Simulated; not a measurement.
# C3NH9, r2SCAN: a self-consistent calculation at fixed positions

Program: an electronic-structure code (development build), plane waves with its own PAW datasets. The system is an isolated atom, molecule or cluster in a periodic box.

## Input

Lengths are in Å, energies in eV and positions fractional. Keys for the starting density, mixing and convergence are left out.

```yaml
crystal:
  lattice:
    - [11.309551, 0.0, 0.0]
    - [0.0, 11.3656, 0.0]
    - [0.0, 0.0, 13.756375]
  atoms:
    - { symbol: C, position: [0.524914596, 0.533013728, 0.555056596] }
    - { symbol: C, position: [0.481058247, 0.464415551, 0.461794868] }
    - { symbol: C, position: [0.530844784, 0.539862611, 0.373375011] }
    - { symbol: "N", position: [0.469472085, 0.462760766, 0.64001191] }
    - { symbol: H, position: [0.615991617, 0.513496427, 0.558170517] }
    - { symbol: H, position: [0.491813398, 0.619676367, 0.554246198] }
    - { symbol: H, position: [0.508780811, 0.380323633, 0.459136516] }
    - { symbol: H, position: [0.382208463, 0.471440284, 0.463433044] }
    - { symbol: H, position: [0.516814449, 0.487094559, 0.314225674] }
    - { symbol: H, position: [0.617791537, 0.562952819, 0.38316216] }
    - { symbol: H, position: [0.480929384, 0.612990228, 0.363683312] }
    - { symbol: H, position: [0.456928473, 0.531696622, 0.685774326] }
    - { symbol: H, position: [0.538473857, 0.413664106, 0.668076382] }
kpoints:
  mp_grid: { grid: [1, 1, 1], shift: [0.0, 0.0, 0.0] }
magnetization:
  spin_polarized: false
scf:
  occupations: { method: fermi_dirac }
  lower_state_search: "off"
hamiltonian:
  pseudopotentials: { kind: paw }
  xc: r2scan
basis:
  ecutwfc: 500
```

## Result

- Free energy: -1284.3335 eV per cell, -98.7949 eV per atom (its zero depends on the PAW datasets)
- Energy extrapolated to zero smearing: -1284.3335 eV per cell
- Valence electrons: 26
- k-points at the start of the run: 1
- Spin: not polarised

Electrons near each atom are the smooth valence density's integral over a sphere (radii in Å: C 1.06, N 1.02, H 0.66). The spheres may overlap, only waves up to 11 Å⁻¹ are summed, and the values aren't ionic charges.

| Atom | Electrons |
|---|---|
| C 1 | 4.62 |
| C 2 | 4.59 |
| C 3 | 4.81 |
| N 4 | 5.37 |
| H 5 | 0.94 |
| H 6 | 0.93 |
| H 7 | 1.00 |
| H 8 | 0.85 |
| H 9 | 0.97 |
| H 10 | 0.96 |
| H 11 | 0.99 |
| H 12 | 0.98 |
| H 13 | 0.94 |

Long-wave Fourier components of the smooth valence density, as its integral over the cell times exp(-iG·r), in electrons:

| h k l | d, Å | Re | Im |
|---|---|---|---|
| 0 0 1 | 13.756 | -19.7 | 1.04 |
| 0 1 0 | 11.366 | -23.7 | 0.21 |
| 1 0 0 | 11.310 | -24.1 | 0.45 |
| 0 1 1 | 8.762 | 19.5 | -1.25 |
| 0 1 -1 | 8.762 | 16.4 | 0.90 |
| 1 0 1 | 8.736 | 19.3 | -1.45 |
| 1 0 -1 | 8.736 | 17.0 | 0.68 |
| 1 1 0 | 8.017 | 21.1 | -0.55 |
| 1 -1 0 | 8.017 | 22.8 | -0.25 |
| 1 1 1 | 6.926 | -18.4 | 1.69 |
| 1 1 -1 | 6.926 | -13.3 | -0.72 |
| 1 -1 1 | 6.926 | -16.8 | 1.19 |
| 1 -1 -1 | 6.926 | -17.6 | -0.76 |
| 0 0 2 | 6.878 | 6.29 | -0.90 |

This state isn't known to be the ground state.
